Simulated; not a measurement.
# ICl2O2H4, r2SCAN: a self-consistent calculation at fixed positions

Program: an electronic-structure code (development build), plane waves with its own PAW datasets. The cell is a known structure type with other elements put in, at an estimated volume. It was generated, and needn't be a real material.

## Input

Lengths are in Å, energies in eV and positions fractional. Keys for the starting density, mixing and convergence are left out.

```yaml
crystal:
  lattice:
    - [3.992231, 4.619512, 0.0]
    - [3.992231, -4.619512, 0.0]
    - [0.614076, 0.0, -3.894729]
  atoms:
    - { symbol: I, position: [0.0, 0.0, 0.0] }
    - { symbol: Cl, position: [0.2441, 0.2441, 0.4297] }
    - { symbol: Cl, position: [0.7559, 0.7559, 0.5703] }
    - { symbol: O, position: [0.2363, 0.7637, 0.0] }
    - { symbol: O, position: [0.7637, 0.2363, 0.0] }
    - { symbol: H, position: [0.390414, 0.770499, 0.852232] }
    - { symbol: H, position: [0.229501, 0.609586, 0.147768] }
    - { symbol: H, position: [0.609586, 0.229501, 0.147768] }
    - { symbol: H, position: [0.770499, 0.390414, 0.852232] }
kpoints:
  mp_grid: { grid: [3, 3, 5], shift: [0.0, 0.0, 0.0] }
magnetization:
  spin_polarized: false
scf:
  occupations: { method: fermi_dirac }
  lower_state_search: "off"
hamiltonian:
  pseudopotentials: { kind: paw }
  xc: r2scan
basis:
  ecutwfc: 500
```

## Result

- Free energy: -10893.2164 eV per cell, -1210.3574 eV per atom (its zero depends on the PAW datasets)
- Energy extrapolated to zero smearing: -10893.1627 eV per cell
- Valence electrons: 47
- k-points at the start of the run: 16
- Spin: not polarised

Electrons near each atom are the smooth valence density's integral over a sphere (radii in Å: I 1.40, Cl 1.28, O 0.95, H 0.66). The spheres may overlap, only waves up to 11 Å⁻¹ are summed, and the values aren't ionic charges.

| Atom | Electrons |
|---|---|
| I 1 | 14.99 |
| Cl 2 | 6.21 |
| Cl 3 | 6.21 |
| O 4 | 5.90 |
| O 5 | 5.90 |
| H 6 | 0.84 |
| H 7 | 0.84 |
| H 8 | 0.84 |
| H 9 | 0.84 |

Long-wave Fourier components of the smooth valence density, as its integral over the cell times exp(-iG·r), in electrons:

| h k l | d, Å | Re | Im |
|---|---|---|---|
| 0 1 0 | 5.999 | 14.8 | 0.00 |
| 1 0 0 | 5.999 | 14.8 | 0.00 |
| 1 -1 0 | 4.620 | 11.4 | 0.00 |
| 1 1 0 | 3.943 | 14.0 | 0.00 |
| 0 0 1 | 3.895 | 15.0 | 0.00 |
| 0 1 1 | 3.459 | 7.31 | 0.00 |
| 1 0 1 | 3.459 | 7.31 | 0.00 |
| 0 1 -1 | 3.103 | 13.8 | 0.00 |
| 1 0 -1 | 3.103 | 13.8 | 0.00 |
| 1 1 1 | 3.016 | 26.8 | 0.00 |
| 0 2 0 | 2.999 | -6.57 | 0.00 |
| 2 0 0 | 2.999 | -6.57 | 0.00 |
| 1 -1 1 | 2.978 | -5.94 | 0.00 |
| 1 -1 -1 | 2.978 | -5.94 | 0.00 |

This state isn't known to be the ground state.
